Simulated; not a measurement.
# Pd4As4Se4, r2SCAN with spin-orbit coupling: a self-consistent calculation at fixed positions

Program: an electronic-structure code (development build), plane waves with its own PAW datasets. The cell matches entry 9012263 of the Crystallography Open Database, at 1.026 times its volume per atom.

## Input

Lengths are in Å, energies in eV and positions fractional. Keys for the starting density, mixing and convergence are left out.

```yaml
crystal:
  lattice:
    - [6.14789, 0.0, 0.0]
    - [0.0, 6.14789, 0.0]
    - [0.0, 0.0, 6.14789]
  atoms:
    - { symbol: Pd, position: [0.9939, 0.9939, 0.9939] }
    - { symbol: Pd, position: [0.5061, 0.0061, 0.4939] }
    - { symbol: Pd, position: [0.4939, 0.5061, 0.0061] }
    - { symbol: Pd, position: [0.0061, 0.4939, 0.5061] }
    - { symbol: As, position: [0.61403, 0.61403, 0.61403] }
    - { symbol: As, position: [0.88597, 0.38597, 0.11403] }
    - { symbol: As, position: [0.11403, 0.88597, 0.38597] }
    - { symbol: As, position: [0.38597, 0.11403, 0.88597] }
    - { symbol: Se, position: [0.3838, 0.3838, 0.3838] }
    - { symbol: Se, position: [0.1162, 0.6162, 0.8838] }
    - { symbol: Se, position: [0.8838, 0.1162, 0.6162] }
    - { symbol: Se, position: [0.6162, 0.8838, 0.1162] }
kpoints:
  mp_grid: { grid: [3, 3, 3], shift: [0.0, 0.0, 0.0] }
magnetization:
  noncollinear: true
  spin_orbit: true
scf:
  occupations: { method: fermi_dirac }
hamiltonian:
  pseudopotentials: { kind: paw_fr }
  xc: r2scan
basis:
  ecutwfc: 500
```

## Result

- Free energy: -69263.7625 eV per cell, -5771.9802 eV per atom (its zero depends on the PAW datasets)
- Energy extrapolated to zero smearing: -69263.6606 eV per cell
- Valence electrons: 196
- k-points at the start of the run: 4
- Spin: spinor wavefunctions, with every site's spin moment under 0.01 μB

Electrons near each atom are the smooth valence density's integral over a sphere (radii in Å: Pd 1.40, As 1.40, Se 1.40). The spheres may overlap, only waves up to 11 Å⁻¹ are summed, and the values aren't ionic charges.

| Atom | Electrons |
|---|---|
| Pd 1 | 17.42 |
| Pd 2 | 17.42 |
| Pd 3 | 17.42 |
| Pd 4 | 17.42 |
| As 5 | 13.96 |
| As 6 | 13.96 |
| As 7 | 13.96 |
| As 8 | 13.96 |
| Se 9 | 15.14 |
| Se 10 | 15.14 |
| Se 11 | 15.14 |
| Se 12 | 15.14 |

Long-wave Fourier components of the smooth valence density, as the integral over the cell of the density times exp(-iG·r), in electrons:

| h k l | d, Å | Re | Im |
|---|---|---|---|
| 0 1 1 | 4.347 | 0.00 | 4.14 |
| 0 1 -1 | 4.347 | 0.00 | 4.14 |
| 1 0 1 | 4.347 | 0.00 | 4.14 |
| 1 0 -1 | 4.347 | 0.00 | -4.14 |
| 1 1 0 | 4.347 | 0.00 | 4.14 |
| 1 -1 0 | 4.347 | 0.00 | 4.14 |
| 1 1 1 | 3.550 | 13.5 | 1.67 |
| 1 1 -1 | 3.550 | 13.5 | -1.67 |
| 1 -1 1 | 3.550 | 13.5 | -1.67 |
| 1 -1 -1 | 3.550 | 13.5 | 1.67 |
| 0 0 2 | 3.074 | 57.7 | 0.00 |
| 0 2 0 | 3.074 | 57.7 | 0.00 |
| 2 0 0 | 3.074 | 57.7 | 0.00 |
| 0 1 2 | 2.749 | 0.00 | 1.04 |

This state isn't known to be the ground state.
